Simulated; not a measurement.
# Sn2Zr6, revPBE: a self-consistent calculation at fixed positions

Program: an electronic-structure code (development build), plane waves with its own PAW datasets. The cell is strained, with displaced atoms. It was generated, and needn't be a real material.

## Input

Lengths are in Å, energies in eV and positions fractional. Keys for the starting density, mixing and convergence are left out.

```yaml
crystal:
  lattice:
    - [5.617931, 0.001468, 0.002753]
    - [0.001468, 5.614428, -0.000605]
    - [0.002753, -0.000605, 5.620389]
  atoms:
    - { symbol: Sn, position: [0.976629, 0.963722, 0.026305] }
    - { symbol: Sn, position: [0.51043, 0.477342, 0.529286] }
    - { symbol: Zr, position: [0.269315, 0.022774, 0.503394] }
    - { symbol: Zr, position: [0.48801, 0.765273, 0.004613] }
    - { symbol: Zr, position: [0.74396, 0.02107, 0.433295] }
    - { symbol: Zr, position: [0.51211, 0.261801, 0.992744] }
    - { symbol: Zr, position: [0.008491, 0.487431, 0.739324] }
    - { symbol: Zr, position: [0.983326, 0.529375, 0.236925] }
kpoints:
  mp_grid: { grid: [3, 3, 3], shift: [0.5, 0.5, 0.5] }
magnetization:
  spin_polarized: false
scf:
  occupations: { method: fermi_dirac }
  lower_state_search: "off"
hamiltonian:
  pseudopotentials: { kind: paw }
  xc: revpbe
basis:
  ecutwfc: 420
```

## Result

- Free energy: -37193.9832 eV per cell, -4649.2479 eV per atom (its zero depends on the PAW datasets)
- Energy extrapolated to zero smearing: -37193.8037 eV per cell
- Valence electrons: 100
- k-points at the start of the run: 14
- Spin: not polarised

Electrons near each atom are the smooth valence density's integral over a sphere (radii in Å: Sn 1.40, Zr 1.40). The spheres may overlap, only waves up to 11 Å⁻¹ are summed, and the values aren't ionic charges.

| Atom | Electrons |
|---|---|
| Sn 1 | 12.54 |
| Sn 2 | 12.49 |
| Zr 3 | 10.13 |
| Zr 4 | 10.15 |
| Zr 5 | 10.27 |
| Zr 6 | 10.17 |
| Zr 7 | 10.11 |
| Zr 8 | 10.19 |

Long-wave Fourier components of the smooth valence density, as its integral over the cell times exp(-iG·r), in electrons:

| h k l | d, Å | Re | Im |
|---|---|---|---|
| 0 0 1 | 5.620 | 1.01 | -3.36 |
| 1 0 0 | 5.618 | -1.64 | 3.10 |
| 0 1 0 | 5.614 | 0.05 | -0.67 |
| 1 0 1 | 3.975 | 10.1 | -1.97 |
| 0 1 -1 | 3.973 | 1.73 | 12.5 |
| 1 1 0 | 3.972 | 3.39 | 5.10 |
| 0 1 1 | 3.972 | 7.51 | -0.74 |
| 1 0 -1 | 3.971 | 0.65 | 5.02 |
| 1 -1 0 | 3.970 | 2.03 | -4.34 |
| 1 1 1 | 3.245 | 4.70 | 2.85 |
| 1 -1 1 | 3.244 | 0.58 | 1.83 |
| 1 1 -1 | 3.243 | -2.06 | 2.83 |
| 1 -1 -1 | 3.241 | -0.91 | 0.97 |
| 0 0 2 | 2.810 | 23.8 | -2.83 |

This state isn't known to be the ground state.
